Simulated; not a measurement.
# Cs2Br2F8, a composed functional: a self-consistent calculation at fixed positions

Program: an electronic-structure code (development build), plane waves with its own PAW datasets. The cell is strained, with displaced atoms. It was generated, and needn't be a real material.

## Input

Lengths are in Å, energies in eV and positions fractional. Keys for the starting density, mixing and convergence are left out.

```yaml
crystal:
  lattice:
    - [-0.010613, 6.719073, -0.03941]
    - [5.413844, -0.00861, 0.047729]
    - [2.648505, 3.390808, -6.079448]
  atoms:
    - { symbol: Cs, position: [0.20369, 0.20197, 0.565434] }
    - { symbol: Cs, position: [0.778952, 0.786982, 0.459184] }
    - { symbol: Br, position: [0.463751, 0.970443, 0.026185] }
    - { symbol: Br, position: [0.001631, 0.504063, 0.007751] }
    - { symbol: F, position: [0.317535, 0.844, 0.29634] }
    - { symbol: F, position: [0.664505, 0.152488, 0.696585] }
    - { symbol: F, position: [0.314848, 0.620537, 0.75837] }
    - { symbol: F, position: [0.916292, 0.570737, 0.790835] }
    - { symbol: F, position: [0.688301, 0.38003, 0.241346] }
    - { symbol: F, position: [0.080518, 0.358277, 0.219378] }
    - { symbol: F, position: [0.763993, 0.988583, 0.990378] }
    - { symbol: F, position: [0.227629, 0.97584, 0.001762] }
kpoints:
  mp_grid: { grid: [3, 4, 3], shift: [0.0, 0.5, 0.0] }
magnetization:
  spin_polarized: false
scf:
  occupations: { method: gaussian, width: 0.0844 }
  lower_state_search: "off"
hamiltonian:
  pseudopotentials: { kind: paw }
  xc: { exchange: r2scan, correlation: pbe }
basis:
  ecutwfc: 500
```

## Result

- Free energy: -23429.3706 eV per cell, -1952.4476 eV per atom (its zero depends on the PAW datasets)
- Energy extrapolated to zero smearing: -23429.3706 eV per cell
- Valence electrons: 88
- k-points at the start of the run: 18
- Spin: not polarised

Electrons near each atom are the smooth valence density's integral over a sphere (radii in Å: Cs 1.40, Br 1.40, F 0.96). The spheres may overlap, only waves up to 11 Å⁻¹ are summed, and the values aren't ionic charges.

| Atom | Electrons |
|---|---|
| Cs 1 | 6.71 |
| Cs 2 | 6.71 |
| Br 3 | 7.94 |
| Br 4 | 6.73 |
| F 5 | 6.88 |
| F 6 | 6.72 |
| F 7 | 6.70 |
| F 8 | 6.74 |
| F 9 | 6.70 |
| F 10 | 6.77 |
| F 11 | 6.75 |
| F 12 | 6.86 |

Long-wave Fourier components of the smooth valence density, as the integral over the cell of the density times exp(-iG·r), in electrons:

| h k l | d, Å | Re | Im |
|---|---|---|---|
| 0 0 1 | 6.083 | 11.0 | 0.20 |
| 1 0 1 | 5.911 | 1.15 | -1.37 |
| 1 0 0 | 5.853 | 4.89 | -0.89 |
| 0 1 0 | 4.978 | 3.82 | 0.20 |
| 0 1 1 | 4.914 | 2.24 | 0.60 |
| 1 -1 0 | 4.221 | -18.5 | 0.49 |
| 1 1 1 | 4.209 | -17.8 | -2.17 |
| 1 -1 1 | 3.503 | -12.9 | -1.27 |
| 1 0 2 | 3.490 | 1.65 | 2.03 |
| 1 1 0 | 3.471 | -6.09 | -3.71 |
| 1 0 -1 | 3.454 | 6.19 | -0.67 |
| 1 1 2 | 3.451 | -12.9 | 2.64 |
| 1 -1 -1 | 3.434 | -7.80 | 0.70 |
| 2 0 1 | 3.359 | -3.85 | 1.76 |

This state isn't known to be the ground state.
